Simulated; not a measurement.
# Li2Ho2O4, PBE +U: a self-consistent calculation at fixed positions

Program: an electronic-structure code (development build), plane waves with its own PAW datasets. The cell is a known structure type with other elements put in, at an estimated volume. It was generated, and needn't be a real material.

## Input

Lengths are in Å, energies in eV and positions fractional. Keys for the starting density, mixing and convergence are left out.

```yaml
crystal:
  lattice:
    - [0.0, 4.46612063, 0.0]
    - [4.46612063, 0.0, 0.0]
    - [2.23305982, 2.23305982, -5.15321527]
  atoms:
    - { symbol: Li, position: [0.5, 0.5, 0.0] }
    - { symbol: Li, position: [0.25, 0.75, 0.5] }
    - { symbol: Ho, position: [0.0, 0.0, 0.0], spin: 4.0 }
    - { symbol: Ho, position: [0.75, 0.25, 0.5], spin: -4.0 }
    - { symbol: O, position: [0.2234, 0.2234, 0.5532] }
    - { symbol: O, position: [0.9734, 0.4734, 0.0532] }
    - { symbol: O, position: [0.5266, 0.0266, 0.9468] }
    - { symbol: O, position: [0.7766, 0.7766, 0.4468] }
kpoints:
  mp_grid: { grid: [5, 5, 4], shift: [0.5, 0.5, 0.5] }
magnetization:
  spin_polarized: true
scf:
  occupations: { method: fermi_dirac }
hamiltonian:
  pseudopotentials: { kind: paw }
  xc: pbe
  hubbard:
    projectors: all-electron-ortho-atomic
    sites: [{ species: Ho, l: f, u_eff: 5.07 }]
basis:
  ecutwfc: 420
```

## Result

- Free energy: -25329.5041 eV per cell, -3166.1880 eV per atom (its zero depends on the PAW datasets)
- Energy extrapolated to zero smearing: -25329.5041 eV per cell
- Valence electrons: 72
- k-points at the start of the run: 50 (the crystal's symmetry wasn't imposed)
- Spin: collinear
- Total spin moment of the cell: about 0.0 μB

Electrons near each atom are the smooth valence density's integral over a sphere (radii in Å: Li 1.40, Ho 1.40, O 0.95). The spheres may overlap, only waves up to 11 Å⁻¹ are summed, and the values aren't ionic charges. The spin moments are the program's own, from other spheres that don't overlap.

| Atom | Electrons | Spin moment, μB |
|---|---|---|
| Li 1 | 2.75 | 0.00 |
| Li 2 | 2.75 | 0.00 |
| Ho 3 | 19.04 | 3.92 |
| Ho 4 | 19.04 | -3.92 |
| O 5 | 5.70 | 0.00 |
| O 6 | 5.70 | 0.00 |
| O 7 | 5.70 | 0.00 |
| O 8 | 5.70 | 0.00 |

Long-wave Fourier components of the smooth valence density, as its integral over the cell times exp(-iG·r), in electrons:

| h k l | d, Å | Re | Im |
|---|---|---|---|
| 0 1 0 | 4.098 | 15.6 | -15.6 |
| 1 0 0 | 4.098 | 15.6 | 15.6 |
| 0 1 1 | 4.098 | 15.6 | 15.6 |
| 1 0 1 | 4.098 | 15.6 | -15.6 |
| 0 1 -1 | 2.723 | 6.66 | 6.66 |
| 1 0 -1 | 2.723 | 6.66 | -6.66 |
| 0 1 2 | 2.723 | 6.66 | -6.66 |
| 1 0 2 | 2.723 | 6.66 | 6.66 |
| 1 1 0 | 2.693 | 12.4 | 0.00 |
| 1 -1 1 | 2.693 | 12.4 | 0.00 |
| 1 -1 -1 | 2.693 | 12.4 | 0.00 |
| 1 1 2 | 2.693 | 12.4 | 0.00 |
| 0 0 2 | 2.577 | 40.3 | 0.01 |
| 0 2 1 | 2.233 | 38.2 | 0.00 |

This state isn't known to be the ground state. An open f shell has many self-consistent states, and a run often ends in a higher one.
